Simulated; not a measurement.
# TbGe2Co2Pd2Si2Lu, a composed functional: a self-consistent calculation at fixed positions

Program: an electronic-structure code (development build), plane waves with its own PAW datasets. The cell is a stack of two films. It was generated, and needn't be a real material.

## Input

Lengths are in Å, energies in eV and positions fractional. Keys for the starting density, mixing and convergence are left out.

```yaml
crystal:
  lattice:
    - [4.095264, -0.018557, -0.003107]
    - [0.018557, -4.063081, -0.001774]
    - [-0.008219, 0.004693, 10.895634]
  atoms:
    - { symbol: Tb, position: [0.736033, 0.339498, 0.169577] }
    - { symbol: Ge, position: [0.257039, 0.863845, 0.294022] }
    - { symbol: Ge, position: [0.267744, 0.853051, 0.064823] }
    - { symbol: Co, position: [0.271559, 0.327521, 0.403275] }
    - { symbol: Co, position: [0.747499, 0.853436, 0.41061] }
    - { symbol: Pd, position: [0.754287, 0.577295, 0.574015] }
    - { symbol: Pd, position: [0.248095, 0.085768, 0.565397] }
    - { symbol: Si, position: [0.239159, 0.607697, 0.932491] }
    - { symbol: Si, position: [0.220174, 0.603855, 0.69158] }
    - { symbol: Lu, position: [0.747432, 0.101263, 0.808789] }
kpoints:
  mp_grid: { grid: [5, 5, 2], shift: [0.5, 0.5, 0.0] }
magnetization:
  spin_polarized: false
scf:
  occupations: { method: fermi_dirac }
  lower_state_search: "off"
hamiltonian:
  pseudopotentials: { kind: paw }
  xc:
    exchange: { pbe: { weight: 1.0, kappa: 0.843, mu: 0.1923 } }
    correlation: { pbe: { weight: 1.0, beta: 0.0693 } }
basis:
  ecutwfc: 420
```

## Result

- Free energy: -58557.3544 eV per cell, -5855.7354 eV per atom (its zero depends on the PAW datasets)
- Energy extrapolated to zero smearing: -58556.8089 eV per cell
- Valence electrons: 150
- k-points at the start of the run: 26
- Spin: not polarised

Electrons near each atom are the smooth valence density's integral over a sphere (radii in Å: Tb 1.40, Ge 1.40, Co 1.39, Pd 1.40, Si 1.40, Lu 1.40). The spheres may overlap, only waves up to 11 Å⁻¹ are summed, and the values aren't ionic charges.

| Atom | Electrons |
|---|---|
| Tb 1 | 16.87 |
| Ge 2 | 13.31 |
| Ge 3 | 13.67 |
| Co 4 | 17.22 |
| Co 5 | 16.94 |
| Pd 6 | 17.65 |
| Pd 7 | 17.74 |
| Si 8 | 4.30 |
| Si 9 | 3.63 |
| Lu 10 | 22.70 |

Long-wave Fourier components of the smooth valence density, as its integral over the cell times exp(-iG·r), in electrons:

| h k l | d, Å | Re | Im |
|---|---|---|---|
| 0 0 1 | 10.896 | -30.9 | -10.4 |
| 0 0 2 | 5.448 | 5.20 | 3.27 |
| 1 0 0 | 4.095 | -4.41 | 7.72 |
| 0 1 0 | 4.063 | 21.0 | -5.73 |
| 1 0 -1 | 3.835 | 19.2 | 1.72 |
| 1 0 1 | 3.831 | -20.1 | 8.80 |
| 0 1 -1 | 3.808 | -5.64 | -9.67 |
| 0 1 1 | 3.806 | 12.9 | 6.14 |
| 0 0 3 | 3.632 | -18.1 | -11.1 |
| 1 0 -2 | 3.276 | 2.15 | -17.0 |
| 1 0 2 | 3.271 | -2.42 | -19.0 |
| 0 1 -2 | 3.258 | -8.06 | -4.40 |
| 0 1 2 | 3.256 | -4.96 | 28.6 |
| 1 1 0 | 2.897 | 3.29 | -8.08 |

This state isn't known to be the ground state.
